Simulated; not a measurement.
# Hg2Na2, PBE: a self-consistent calculation at fixed positions

Program: an electronic-structure code (development build), plane waves with its own PAW datasets. The cell is a known structure type with other elements put in, at an estimated volume. It was generated, and needn't be a real material.

## Input

Lengths are in Å, energies in eV and positions fractional. Keys for the starting density, mixing and convergence are left out.

```yaml
crystal:
  lattice:
    - [0.0, 3.601278, 3.601278]
    - [3.601278, 0.0, 3.601278]
    - [3.601278, 3.601278, 0.0]
  atoms:
    - { symbol: Hg, position: [0.5, 0.5, 0.5] }
    - { symbol: Hg, position: [0.75, 0.75, 0.75] }
    - { symbol: Na, position: [0.0, 0.0, 0.0] }
    - { symbol: Na, position: [0.25, 0.25, 0.25] }
kpoints:
  mp_grid: { grid: [4, 4, 4], shift: [0.0, 0.0, 0.0] }
magnetization:
  spin_polarized: false
scf:
  occupations: { method: fermi_dirac }
  lower_state_search: "off"
hamiltonian:
  pseudopotentials: { kind: paw }
  xc: pbe
basis:
  ecutwfc: 420
```

## Result

- Free energy: -30600.7381 eV per cell, -7650.1845 eV per atom (its zero depends on the PAW datasets)
- Energy extrapolated to zero smearing: -30600.7094 eV per cell
- Valence electrons: 58
- k-points at the start of the run: 8
- Spin: not polarised

Electrons near each atom are the smooth valence density's integral over a sphere (radii in Å: Hg 1.40, Na 1.40). The spheres may overlap, only waves up to 11 Å⁻¹ are summed, and the values aren't ionic charges.

| Atom | Electrons |
|---|---|
| Hg 1 | 18.56 |
| Hg 2 | 18.56 |
| Na 3 | 8.30 |
| Na 4 | 8.30 |

Long-wave Fourier components of the smooth valence density, as the integral over the cell of the density times exp(-iG·r), in electrons:

| h k l | d, Å | Re | Im |
|---|---|---|---|
| 0 0 1 | 4.158 | -8.05 | 8.05 |
| 0 1 0 | 4.158 | -8.05 | 8.05 |
| 1 0 0 | 4.158 | -8.05 | 8.05 |
| 1 1 1 | 4.158 | -8.05 | -8.05 |
| 0 1 -1 | 2.546 | 33.6 | 0.00 |
| 1 0 -1 | 2.546 | 33.6 | 0.00 |
| 1 1 2 | 2.546 | 33.6 | 0.00 |
| 1 2 1 | 2.546 | 33.6 | 0.00 |
| 1 -1 0 | 2.546 | 33.6 | 0.00 |
| 2 1 1 | 2.546 | 33.6 | 0.00 |
| 0 1 2 | 2.172 | -3.10 | -3.10 |
| 0 2 1 | 2.172 | -3.10 | -3.10 |
| 1 0 2 | 2.172 | -3.10 | -3.10 |
| 1 1 -1 | 2.172 | -3.10 | 3.10 |

This state isn't known to be the ground state.
